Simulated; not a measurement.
# Br16Ga8In, PBE: a self-consistent calculation at fixed positions

Program: an electronic-structure code (development build), plane waves with its own PAW datasets. The cell is a crystal's, with a point defect. It was generated, and needn't be a real material. It carries a charge of +2 e.

## Input

Lengths are in Å, energies in eV and positions fractional. Keys for the starting density, mixing and convergence are left out.

```yaml
crystal:
  lattice:
    - [12.334799, -0.276535, -0.041323]
    - [-0.177743, 7.925407, 0.120496]
    - [-1.49912, 0.126744, 6.02823]
  atoms:
    - { symbol: Br, position: [0.988386, 0.076073, 0.241832] }
    - { symbol: Br, position: [0.50124, 0.08628, 0.284086] }
    - { symbol: Br, position: [0.489597, 0.547498, 0.20954] }
    - { symbol: Br, position: [0.986708, 0.597932, 0.186882] }
    - { symbol: Br, position: [0.51955, 0.893397, 0.755495] }
    - { symbol: Br, position: [0.972377, 0.890651, 0.749609] }
    - { symbol: Br, position: [0.027967, 0.381254, 0.757809] }
    - { symbol: Br, position: [0.526719, 0.443085, 0.786719] }
    - { symbol: Br, position: [0.264441, 0.326415, 0.2791] }
    - { symbol: Br, position: [0.789214, 0.312323, 0.266509] }
    - { symbol: Br, position: [0.230971, 0.852511, 0.220002] }
    - { symbol: Br, position: [0.736586, 0.818824, 0.270237] }
    - { symbol: Br, position: [0.225908, 0.649881, 0.686149] }
    - { symbol: Br, position: [0.760946, 0.650284, 0.76342] }
    - { symbol: Br, position: [0.280385, 0.193314, 0.771278] }
    - { symbol: Br, position: [0.768321, 0.168344, 0.746562] }
    - { symbol: Ga, position: [0.130323, 0.624635, 0.981337] }
    - { symbol: Ga, position: [0.632282, 0.646286, 0.987415] }
    - { symbol: Ga, position: [0.367131, 0.132354, 0.522628] }
    - { symbol: Ga, position: [0.889788, 0.117585, 0.472572] }
    - { symbol: Ga, position: [0.401192, 0.367687, 0.043117] }
    - { symbol: Ga, position: [0.896275, 0.362711, 0.039989] }
    - { symbol: Ga, position: [0.137206, 0.870022, 0.510035] }
    - { symbol: Ga, position: [0.634468, 0.878335, 0.499719] }
    - { symbol: In, position: [0.412784, 0.668224, 0.648713] }
kpoints:
  mp_grid: { grid: [2, 3, 3], shift: [0.0, 0.5, 0.0] }
magnetization:
  spin_polarized: false
scf:
  occupations: { method: fermi_dirac, width: 0.0451 }
  lower_state_search: "off"
hamiltonian:
  pseudopotentials: { kind: paw }
  xc: pbe
total_charge: 2
basis:
  ecutwfc: 420
```

## Result

- Free energy: -80401.1794 eV per cell, -3216.0472 eV per atom (its zero depends on the PAW datasets)
- Energy extrapolated to zero smearing: -80401.1476 eV per cell
- Valence electrons: 227
- k-points at the start of the run: 10
- Spin: not polarised

Electrons near each atom are the smooth valence density's integral over a sphere (radii in Å: Br 1.40, Ga 1.40, In 1.40). The spheres may overlap, only waves up to 11 Å⁻¹ are summed, and the values aren't ionic charges.

| Atom | Electrons |
|---|---|
| Br 1 | 6.27 |
| Br 2 | 6.13 |
| Br 3 | 6.59 |
| Br 4 | 6.24 |
| Br 5 | 6.42 |
| Br 6 | 6.07 |
| Br 7 | 6.11 |
| Br 8 | 6.44 |
| Br 9 | 6.19 |
| Br 10 | 6.39 |
| Br 11 | 6.17 |
| Br 12 | 6.29 |
| Br 13 | 6.41 |
| Br 14 | 6.15 |
| Br 15 | 6.26 |
| Br 16 | 6.08 |
| Ga 17 | 12.06 |
| Ga 18 | 12.44 |
| Ga 19 | 12.31 |
| Ga 20 | 12.43 |
| Ga 21 | 12.72 |
| Ga 22 | 12.31 |
| Ga 23 | 12.14 |
| Ga 24 | 12.25 |
| In 25 | 11.98 |

Long-wave Fourier components of the smooth valence density, as the integral over the cell of the density times exp(-iG·r), in electrons:

| h k l | d, Å | Re | Im |
|---|---|---|---|
| 1 0 0 | 11.954 | -7.36 | -4.92 |
| 0 1 0 | 7.917 | -5.26 | 9.28 |
| 1 -1 0 | 6.713 | 5.08 | 13.6 |
| 1 1 0 | 6.494 | 7.50 | -2.79 |
| 0 0 1 | 6.021 | -5.15 | 5.92 |
| 1 0 -1 | 5.996 | -0.66 | 14.8 |
| 2 0 0 | 5.977 | 8.25 | 11.7 |
| 1 0 1 | 4.918 | 10.6 | -2.67 |
| 1 -1 -1 | 4.895 | 8.13 | -7.25 |
| 2 0 -1 | 4.877 | 4.48 | -7.25 |
| 0 1 1 | 4.864 | -73.1 | -8.44 |
| 2 -1 0 | 4.855 | -66.9 | 1.26 |
| 0 1 -1 | 4.723 | -43.4 | 0.66 |
| 2 1 0 | 4.690 | 53.1 | -5.56 |

This state isn't known to be the ground state.
